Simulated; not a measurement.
# Rb2CrCl4, r2SCAN: a self-consistent calculation at fixed positions

Program: an electronic-structure code (development build), plane waves with its own PAW datasets. The cell is strained, with displaced atoms. It was generated, and needn't be a real material.

## Input

Lengths are in Å, energies in eV and positions fractional. Keys for the starting density, mixing and convergence are left out.

```yaml
crystal:
  lattice:
    - [0.024248, 5.197497, 0.083286]
    - [5.108765, 0.024248, -0.002406]
    - [2.570196, 2.483165, -7.786584]
  atoms:
    - { symbol: Rb, position: [0.378231, 0.368392, 0.266648] }
    - { symbol: Rb, position: [0.632355, 0.634944, 0.739065] }
    - { symbol: Cr, position: [0.991591, 0.024314, 0.988163] }
    - { symbol: Cl, position: [0.65632, 0.144359, 0.697422] }
    - { symbol: Cl, position: [0.170899, 0.656384, 0.691919] }
    - { symbol: Cl, position: [0.3487, 0.834347, 0.290698] }
    - { symbol: Cl, position: [0.840765, 0.349577, 0.293488] }
kpoints:
  mp_grid: { grid: [4, 4, 3], shift: [0.0, 0.5, 0.0] }
magnetization:
  spin_polarized: false
scf:
  occupations: { method: fermi_dirac }
  lower_state_search: "off"
hamiltonian:
  pseudopotentials: { kind: paw }
  xc: r2scan
basis:
  ecutwfc: 500
```

## Result

- Free energy: -14271.1041 eV per cell, -2038.7292 eV per atom (its zero depends on the PAW datasets)
- Energy extrapolated to zero smearing: -14271.0264 eV per cell
- Valence electrons: 60
- k-points at the start of the run: 24
- Spin: not polarised

Electrons near each atom are the smooth valence density's integral over a sphere (radii in Å: Rb 1.40, Cr 1.40, Cl 1.28). The spheres may overlap, only waves up to 11 Å⁻¹ are summed, and the values aren't ionic charges.

| Atom | Electrons |
|---|---|
| Rb 1 | 7.78 |
| Rb 2 | 7.75 |
| Cr 3 | 12.31 |
| Cl 4 | 6.26 |
| Cl 5 | 6.24 |
| Cl 6 | 6.27 |
| Cl 7 | 6.25 |

Long-wave Fourier components of the smooth valence density, as its integral over the cell times exp(-iG·r), in electrons:

| h k l | d, Å | Re | Im |
|---|---|---|---|
| 0 0 1 | 7.824 | 3.55 | 0.66 |
| 1 0 0 | 4.979 | 1.76 | 0.81 |
| 1 0 1 | 4.884 | 3.27 | 1.80 |
| 0 1 1 | 4.858 | 2.89 | -0.14 |
| 0 1 0 | 4.855 | 2.58 | -1.12 |
| 0 0 2 | 3.912 | -16.4 | 0.67 |
| 1 0 -1 | 3.742 | 18.4 | -0.07 |
| 1 1 1 | 3.660 | 2.80 | -1.59 |
| 0 1 2 | 3.652 | 18.7 | -0.95 |
| 0 1 -1 | 3.648 | 18.3 | -3.03 |
| 1 -1 0 | 3.626 | 2.57 | 2.77 |
| 1 0 2 | 3.623 | 18.5 | 1.50 |
| 1 1 0 | 3.343 | 15.4 | -1.00 |
| 1 -1 -1 | 3.319 | 14.5 | 0.84 |

This state isn't known to be the ground state.
